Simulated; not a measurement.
# B2S2O2, a composed functional: a self-consistent calculation at fixed positions

Program: an electronic-structure code (development build), plane waves with its own PAW datasets. The cell is a known structure type with other elements put in, at an estimated volume, with no exact symmetry. It was generated, and needn't be a real material.

## Input

Lengths are in Å, energies in eV and positions fractional. Keys for the starting density, mixing and convergence are left out.

```yaml
crystal:
  lattice:
    - [3.3131194, -0.00808856, 0.02342159]
    - [-0.00808856, 3.19657383, -0.05895812]
    - [0.04092458, -0.1030162, 5.68323943]
  atoms:
    - { symbol: B, position: [0.245117, 0.258587, 0.194864] }
    - { symbol: B, position: [0.754104, 0.770546, 0.835318] }
    - { symbol: S, position: [0.275494, 0.252986, 0.636116] }
    - { symbol: S, position: [0.756663, 0.750904, 0.363494] }
    - { symbol: O, position: [0.75892, 0.249836, 0.995136] }
    - { symbol: O, position: [0.218363, 0.754051, 0.029002] }
kpoints:
  mp_grid: { grid: [5, 6, 3], shift: [0.5, 0.0, 0.5] }
magnetization:
  spin_polarized: false
scf:
  occupations: { method: fermi_dirac }
  lower_state_search: "off"
hamiltonian:
  pseudopotentials: { kind: paw }
  xc: { exchange: { pbe: 0.34, slater: 0.66 }, correlation: lyp }
basis:
  ecutwfc: 420
```

## Result

- Free energy: -3139.5518 eV per cell, -523.2586 eV per atom (its zero depends on the PAW datasets)
- Energy extrapolated to zero smearing: -3139.4934 eV per cell
- Valence electrons: 30
- k-points at the start of the run: 46
- Spin: not polarised

Electrons near each atom are the smooth valence density's integral over a sphere (radii in Å: B 1.15, S 1.32, O 0.95). The spheres may overlap, only waves up to 11 Å⁻¹ are summed, and the values aren't ionic charges.

| Atom | Electrons |
|---|---|
| B 1 | 2.38 |
| B 2 | 2.40 |
| S 3 | 5.08 |
| S 4 | 5.12 |
| O 5 | 5.59 |
| O 6 | 5.58 |

Long-wave Fourier components of the smooth valence density, as its integral over the cell times exp(-iG·r), in electrons:

| h k l | d, Å | Re | Im |
|---|---|---|---|
| 0 0 1 | 5.680 | 6.62 | -1.01 |
| 1 0 0 | 3.313 | 0.89 | 0.13 |
| 0 1 0 | 3.195 | 0.17 | -0.03 |
| 1 0 1 | 2.879 | 1.95 | -0.20 |
| 1 0 -1 | 2.844 | 0.55 | 0.82 |
| 0 0 2 | 2.840 | 6.17 | -0.98 |
| 0 1 -1 | 2.829 | -2.25 | -0.01 |
| 0 1 1 | 2.742 | 2.51 | 0.20 |
| 1 -1 0 | 2.305 | -3.11 | -0.69 |
| 1 1 0 | 2.295 | 3.18 | 0.82 |
| 1 0 2 | 2.171 | -3.48 | 0.42 |
| 1 -1 1 | 2.163 | -7.51 | 0.07 |
| 0 1 -2 | 2.162 | 1.62 | -0.15 |
| 1 0 -2 | 2.141 | 4.98 | 0.37 |

This state isn't known to be the ground state.
